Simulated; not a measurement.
# PtF6Zn, HSE06: a self-consistent calculation at fixed positions

Program: an electronic-structure code (development build), plane waves with its own PAW datasets. The cell matches entry 1536605 of the Crystallography Open Database, at 0.985 times its volume per atom.

## Input

Lengths are in Å, energies in eV and positions fractional. Keys for the starting density, mixing and convergence are left out.

```yaml
crystal:
  lattice:
    - [2.477142, 4.290529, 0.0]
    - [-2.477142, 4.290529, 0.0]
    - [0.0, -2.860353, 4.582882]
  atoms:
    - { symbol: Pt, position: [0.0, 0.0, 0.0] }
    - { symbol: F, position: [0.234, 0.644, 0.745] }
    - { symbol: F, position: [0.867, 0.234, 0.745] }
    - { symbol: F, position: [0.644, 0.867, 0.745] }
    - { symbol: F, position: [0.766, 0.356, 0.255] }
    - { symbol: F, position: [0.133, 0.766, 0.255] }
    - { symbol: F, position: [0.356, 0.133, 0.255] }
    - { symbol: Zn, position: [0.5, 0.5, 0.5] }
kpoints:
  mp_grid: { grid: [3, 3, 2], shift: [0, 0, 0] }
magnetization:
  spin_polarized: false
scf:
  occupations: { method: fermi_dirac }
hamiltonian:
  pseudopotentials: { kind: paw }
  xc: hse06
basis:
  ecutwfc: 420
```

## Result

The hybrid ran on the mesh above. Its free energy and density were then corrected to a 5×5×4 mesh, by adding the change that a PBE run showed between the two meshes.

- Free energy: -20690.0384 eV per cell, -2586.2548 eV per atom (its zero depends on the PAW datasets)
- Valence electrons: 72
- k-points at the start of the run: 10
- Spin: not polarised

Electrons near each atom are the smooth valence density's integral over a sphere (radii in Å: Pt 1.40, F 0.96, Zn 1.40). The spheres may overlap, only waves up to 11 Å⁻¹ are summed, and the values aren't ionic charges.

| Atom | Electrons |
|---|---|
| Pt 1 | 18.09 |
| F 2 | 6.83 |
| F 3 | 6.83 |
| F 4 | 6.83 |
| F 5 | 6.83 |
| F 6 | 6.83 |
| F 7 | 6.83 |
| Zn 8 | 12.04 |

Long-wave Fourier components of the smooth valence density, as its integral over the cell times exp(-iG·r), in electrons:

| h k l | d, Å | Re | Im |
|---|---|---|---|
| 0 0 1 | 4.583 | 2.77 | 0.00 |
| 0 1 0 | 4.096 | 5.46 | 0.00 |
| 1 0 0 | 4.096 | 5.45 | 0.00 |
| 1 1 -1 | 4.096 | 5.46 | 0.00 |
| 0 1 -1 | 3.640 | 27.5 | 0.00 |
| 1 0 -1 | 3.640 | 27.5 | 0.00 |
| 1 1 0 | 3.640 | 27.5 | 0.00 |
| 0 1 1 | 2.683 | 11.9 | 0.00 |
| 1 0 1 | 2.683 | 11.9 | 0.00 |
| 1 1 -2 | 2.683 | 11.9 | 0.00 |
| 1 2 -1 | 2.477 | 3.19 | 0.00 |
| 1 -1 0 | 2.477 | 3.19 | 0.00 |
| 2 1 -1 | 2.477 | 3.19 | 0.00 |
| 0 1 -2 | 2.315 | -0.93 | 0.00 |

This state isn't known to be the ground state.
